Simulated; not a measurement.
# LaO3Mn, PBEsol +U: a self-consistent calculation at fixed positions

Program: an electronic-structure code (development build), plane waves with its own PAW datasets. The cell is strained, with displaced atoms. It was generated, and needn't be a real material.

## Input

Lengths are in Å, energies in eV and positions fractional. Keys for the starting density, mixing and convergence are left out.

```yaml
crystal:
  lattice:
    - [3.852873, 0.036566, 0.03078]
    - [0.036566, 3.893485, 0.069601]
    - [0.03078, 0.069601, 3.823436]
  atoms:
    - { symbol: La, position: [0.992347, 0.982389, 0.995479] }
    - { symbol: O, position: [0.527753, 0.530947, 0.983993] }
    - { symbol: O, position: [0.012377, 0.471781, 0.501518] }
    - { symbol: O, position: [0.50838, 0.002088, 0.500155] }
    - { symbol: Mn, position: [0.521794, 0.48652, 0.518925] }
kpoints:
  mp_grid: { grid: [5, 5, 5], shift: [0.5, 0.5, 0.0] }
magnetization:
  spin_polarized: true
scf:
  occupations: { method: fermi_dirac }
hamiltonian:
  pseudopotentials: { kind: paw }
  xc: pbesol
  hubbard:
    projectors: all-electron-ortho-atomic
    sites: [{ species: Mn, l: d, u_eff: 6.79 }]
basis:
  ecutwfc: 420
```

## Result

- Free energy: -11714.5916 eV per cell, -2342.9183 eV per atom (its zero depends on the PAW datasets)
- Energy extrapolated to zero smearing: -11714.5814 eV per cell
- Valence electrons: 44
- k-points at the start of the run: 63
- Spin: collinear
- Total spin moment of the cell: about 4.0 μB

Electrons near each atom are the smooth valence density's integral over a sphere (radii in Å: La 1.40, O 0.95, Mn 1.40). The spheres may overlap, only waves up to 11 Å⁻¹ are summed, and the values aren't ionic charges. The spin moments are the program's own, from other spheres that don't overlap.

| Atom | Electrons | Spin moment, μB |
|---|---|---|
| La 1 | 8.15 | 0.02 |
| O 2 | 5.76 | -0.06 |
| O 3 | 5.73 | -0.06 |
| O 4 | 5.72 | -0.06 |
| Mn 5 | 15.78 | 3.35 |

Eigenvalues of the Hubbard occupation matrices (spin up; spin down):

- Mn 5 3d: 0.78 0.82 0.99 0.99 0.99; 0.06 0.06 0.07 0.16 0.18

Long-wave Fourier components of the smooth valence density, as its integral over the cell times exp(-iG·r), in electrons:

| h k l | d, Å | Re | Im |
|---|---|---|---|
| 0 1 0 | 3.891 | -10.9 | -0.33 |
| 1 0 0 | 3.852 | -10.9 | 2.63 |
| 0 0 1 | 3.821 | -11.0 | 2.10 |
| 0 1 1 | 2.777 | 8.89 | 1.34 |
| 1 1 0 | 2.763 | 8.61 | -1.65 |
| 1 0 1 | 2.734 | 8.52 | -1.73 |
| 1 -1 0 | 2.713 | 8.64 | -1.01 |
| 1 0 -1 | 2.692 | 8.83 | 1.10 |
| 0 1 -1 | 2.679 | 8.52 | 4.25 |
| 1 1 1 | 2.279 | 4.41 | 0.99 |
| 1 -1 -1 | 2.227 | 4.11 | -0.59 |
| 1 1 -1 | 2.201 | 3.65 | -1.70 |
| 1 -1 1 | 2.197 | 4.36 | 2.06 |
| 0 2 0 | 1.946 | 16.7 | 1.33 |

This state isn't known to be the ground state.
